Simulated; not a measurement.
# Cl2Sr3O5Co2, PBE +U: a self-consistent calculation at fixed positions

Program: an electronic-structure code (development build), plane waves with its own PAW datasets. The cell matches entry 1525986 of the Crystallography Open Database, at 1.000 times its volume per atom.

## Input

Lengths are in Å, energies in eV and positions fractional. Keys for the starting density, mixing and convergence are left out.

```yaml
crystal:
  lattice:
    - [-1.94524075, 1.94524075, 11.93713642]
    - [1.94524075, -1.94524075, 11.93713642]
    - [1.94524075, 1.94524075, -11.93713642]
  atoms:
    - { symbol: Cl, position: [0.29297, 0.29297, 0.0], spin: 0.0 }
    - { symbol: Cl, position: [0.70703, 0.70703, 0.0], spin: 0.0 }
    - { symbol: Sr, position: [0.15625, 0.15625, 0.0], spin: 0.0 }
    - { symbol: Sr, position: [0.84375, 0.84375, 0.0], spin: 0.0 }
    - { symbol: Sr, position: [0.0, 0.0, 0.0], spin: 0.0 }
    - { symbol: O, position: [0.5, 0.5, 0.0], spin: 0.0 }
    - { symbol: O, position: [0.08984, 0.58984, 0.5], spin: 0.0 }
    - { symbol: O, position: [0.58984, 0.08984, 0.5], spin: 0.0 }
    - { symbol: O, position: [0.91016, 0.41016, 0.5], spin: 0.0 }
    - { symbol: O, position: [0.41016, 0.91016, 0.5], spin: 0.0 }
    - { symbol: Co, position: [0.41992, 0.41992, 0.0], spin: 3.0 }
    - { symbol: Co, position: [0.58008, 0.58008, 0.0], spin: 3.0 }
kpoints:
  mp_grid: { grid: [5, 5, 6], shift: [0.0, 0.0, 0.0] }
magnetization:
  spin_polarized: true
scf:
  occupations: { method: fermi_dirac }
  lower_state_search: full
hamiltonian:
  pseudopotentials: { kind: paw }
  xc: pbe
  hubbard:
    projectors: all-electron-ortho-atomic
    sites: [{ species: Co, l: d, u_eff: 3.44 }]
total_charge: 1
basis:
  ecutwfc: 420
```

## Result

- Free energy: -25897.1297 eV per cell, -2158.0941 eV per atom (its zero depends on the PAW datasets)
- Energy extrapolated to zero smearing: -25897.0814 eV per cell
- Valence electrons: 107
- k-points at the start of the run: 76 (the crystal's symmetry wasn't imposed)
- Spin: collinear
- Total spin moment of the cell: about 0.0 μB

Electrons near each atom are the smooth valence density's integral over a sphere (radii in Å: Cl 1.28, Sr 1.40, O 0.95, Co 1.39). The spheres may overlap, only waves up to 11 Å⁻¹ are summed, and the values aren't ionic charges. The spin moments are the program's own, from other spheres that don't overlap.

| Atom | Electrons | Spin moment, μB |
|---|---|---|
| Cl 1 | 6.21 | -0.03 |
| Cl 2 | 6.21 | 0.03 |
| Sr 3 | 8.08 | 0.01 |
| Sr 4 | 8.09 | -0.01 |
| Sr 5 | 7.96 | 0.00 |
| O 6 | 5.65 | 0.00 |
| O 7 | 5.63 | 0.17 |
| O 8 | 5.63 | 0.17 |
| O 9 | 5.63 | -0.17 |
| O 10 | 5.63 | -0.17 |
| Co 11 | 16.98 | -2.56 |
| Co 12 | 16.98 | 2.56 |

Long-wave Fourier components of the smooth valence density, as its integral over the cell times exp(-iG·r), in electrons:

| h k l | d, Å | Re | Im |
|---|---|---|---|
| 1 1 -1 | 11.937 | 24.3 | 0.00 |
| 2 2 -2 | 5.969 | -19.4 | 0.00 |
| 3 3 -3 | 3.979 | -24.2 | 0.00 |
| 0 1 0 | 3.840 | -18.9 | 0.00 |
| 0 1 -1 | 3.840 | -18.9 | 0.00 |
| 1 0 0 | 3.840 | -18.9 | 0.00 |
| 1 0 -1 | 3.840 | -18.9 | 0.00 |
| 1 2 -2 | 3.495 | -5.65 | 0.00 |
| 1 2 -1 | 3.495 | -5.65 | 0.00 |
| 2 1 -1 | 3.495 | -5.65 | 0.00 |
| 2 1 -2 | 3.495 | -5.65 | 0.00 |
| 2 3 -2 | 3.016 | 14.9 | 0.00 |
| 3 2 -2 | 3.016 | 14.9 | 0.00 |
| 2 3 -3 | 3.016 | 14.9 | 0.00 |

This state isn't known to be the ground state.
